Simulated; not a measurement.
# CdCl2, a composed functional: a self-consistent calculation at fixed positions

Program: an electronic-structure code (development build), plane waves with its own PAW datasets. The cell is disordered. It was generated, and needn't be a real material.

## Input

Lengths are in Å, energies in eV and positions fractional. Keys for the starting density, mixing and convergence are left out.

```yaml
crystal:
  lattice:
    - [4.417985, 0.667998, -0.624801]
    - [0.494687, 4.073865, 0.7946]
    - [-0.211665, -0.210423, 4.493415]
  atoms:
    - { symbol: Cd, position: [0.458136, 0.048836, 0.419455] }
    - { symbol: Cl, position: [0.706714, 0.407449, 0.924573] }
    - { symbol: Cl, position: [0.10528, 0.805404, 0.882066] }
kpoints:
  mp_grid: { grid: [4, 5, 4], shift: [0.5, 0.0, 0.0] }
magnetization:
  spin_polarized: false
scf:
  occupations: { method: fermi_dirac }
  lower_state_search: "off"
hamiltonian:
  pseudopotentials: { kind: paw }
  xc: { exchange: { rpw86: 0.82, slater: 0.18 }, correlation: vwn5 }
basis:
  ecutwfc: 420
```

## Result

- Free energy: -10516.2639 eV per cell, -3505.4213 eV per atom (its zero depends on the PAW datasets)
- Energy extrapolated to zero smearing: -10516.2333 eV per cell
- Valence electrons: 34
- k-points at the start of the run: 40
- Spin: not polarised

Electrons near each atom are the smooth valence density's integral over a sphere (radii in Å: Cd 1.40, Cl 1.28). The spheres may overlap, only waves up to 11 Å⁻¹ are summed, and the values aren't ionic charges.

| Atom | Electrons |
|---|---|
| Cd 1 | 18.37 |
| Cl 2 | 6.13 |
| Cl 3 | 6.12 |

Long-wave Fourier components of the smooth valence density, as its integral over the cell times exp(-iG·r), in electrons:

| h k l | d, Å | Re | Im |
|---|---|---|---|
| 0 0 1 | 4.338 | -5.78 | -2.02 |
| 1 0 0 | 4.267 | -12.9 | -2.43 |
| 0 1 0 | 3.989 | 12.5 | -2.87 |
| 1 0 -1 | 3.471 | 15.7 | -3.55 |
| 1 1 0 | 3.404 | -7.83 | 0.12 |
| 0 1 1 | 3.265 | -17.3 | -2.60 |
| 1 0 1 | 2.740 | 10.0 | 11.2 |
| 1 1 -1 | 2.706 | 14.7 | -9.84 |
| 0 1 -1 | 2.690 | -8.87 | 10.1 |
| 1 1 1 | 2.651 | 14.5 | 7.57 |
| 1 -1 0 | 2.588 | -11.9 | -11.8 |
| 1 -1 -1 | 2.539 | 7.71 | -2.45 |
| 0 0 2 | 2.169 | 6.60 | 11.9 |
| 1 0 -2 | 2.145 | -7.26 | 6.80 |

This state isn't known to be the ground state.
